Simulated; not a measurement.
# Se6Ti2, r2SCAN0: a self-consistent calculation at fixed positions

Program: an electronic-structure code (development build), plane waves with its own PAW datasets. The cell is a known structure type with other elements put in, at an estimated volume. It was generated, and needn't be a real material.

## Input

Lengths are in Å, energies in eV and positions fractional. Keys for the starting density, mixing and convergence are left out.

```yaml
crystal:
  lattice:
    - [6.147357, 0.0, 0.0]
    - [-3.073679, 5.32377, 0.0]
    - [0.0, 0.0, 5.60386]
  atoms:
    - { symbol: Se, position: [0.31705, 0.0, 0.25] }
    - { symbol: Se, position: [0.31705, 0.31705, 0.75] }
    - { symbol: Se, position: [0.0, 0.31705, 0.25] }
    - { symbol: Se, position: [0.68295, 0.0, 0.75] }
    - { symbol: Se, position: [0.68295, 0.68295, 0.25] }
    - { symbol: Se, position: [0.0, 0.68295, 0.75] }
    - { symbol: Ti, position: [0.0, 0.0, 0.0] }
    - { symbol: Ti, position: [0.0, 0.0, 0.5] }
kpoints:
  mp_grid: { grid: [2, 2, 2], shift: [0, 0, 0] }
magnetization:
  spin_polarized: false
scf:
  occupations: { method: fermi_dirac }
hamiltonian:
  pseudopotentials: { kind: paw }
  xc: r2scan0
basis:
  ecutwfc: 500
```

## Result

The hybrid ran on the mesh above. Its free energy and density were then corrected to a 4×4×3 mesh, by adding the change that an r2SCAN run showed between the two meshes.

- Free energy: -37873.5434 eV per cell, -4734.1929 eV per atom (its zero depends on the PAW datasets)
- Valence electrons: 120
- k-points at the start of the run: 4
- Spin: not polarised

Electrons near each atom are the smooth valence density's integral over a sphere (radii in Å: Se 1.40, Ti 1.40). The spheres may overlap, only waves up to 11 Å⁻¹ are summed, and the values aren't ionic charges.

| Atom | Electrons |
|---|---|
| Se 1 | 15.02 |
| Se 2 | 15.02 |
| Se 3 | 15.02 |
| Se 4 | 15.02 |
| Se 5 | 15.02 |
| Se 6 | 15.02 |
| Ti 7 | 11.51 |
| Ti 8 | 11.51 |

Long-wave Fourier components of the smooth valence density, as its integral over the cell times exp(-iG·r), in electrons:

| h k l | d, Å | Re | Im |
|---|---|---|---|
| 1 -1 0 | 5.324 | 24.9 | 0.00 |
| 0 1 0 | 5.324 | 24.9 | 0.00 |
| 1 0 0 | 5.324 | 24.9 | 0.00 |
| 1 -2 0 | 3.074 | -17.9 | 0.00 |
| 2 -1 0 | 3.074 | -17.9 | 0.00 |
| 1 1 0 | 3.074 | -17.9 | 0.00 |
| 0 0 2 | 2.802 | -48.6 | 0.00 |
| 1 -2 1 | 2.695 | -51.8 | 0.00 |
| 1 -2 -1 | 2.695 | 51.8 | 0.00 |
| 2 -1 1 | 2.695 | 51.8 | 0.00 |
| 2 -1 -1 | 2.695 | -51.8 | 0.00 |
| 1 1 1 | 2.695 | -51.8 | 0.00 |
| 1 1 -1 | 2.695 | 51.8 | 0.00 |
| 2 -2 0 | 2.662 | 6.28 | 0.00 |

This state isn't known to be the ground state.
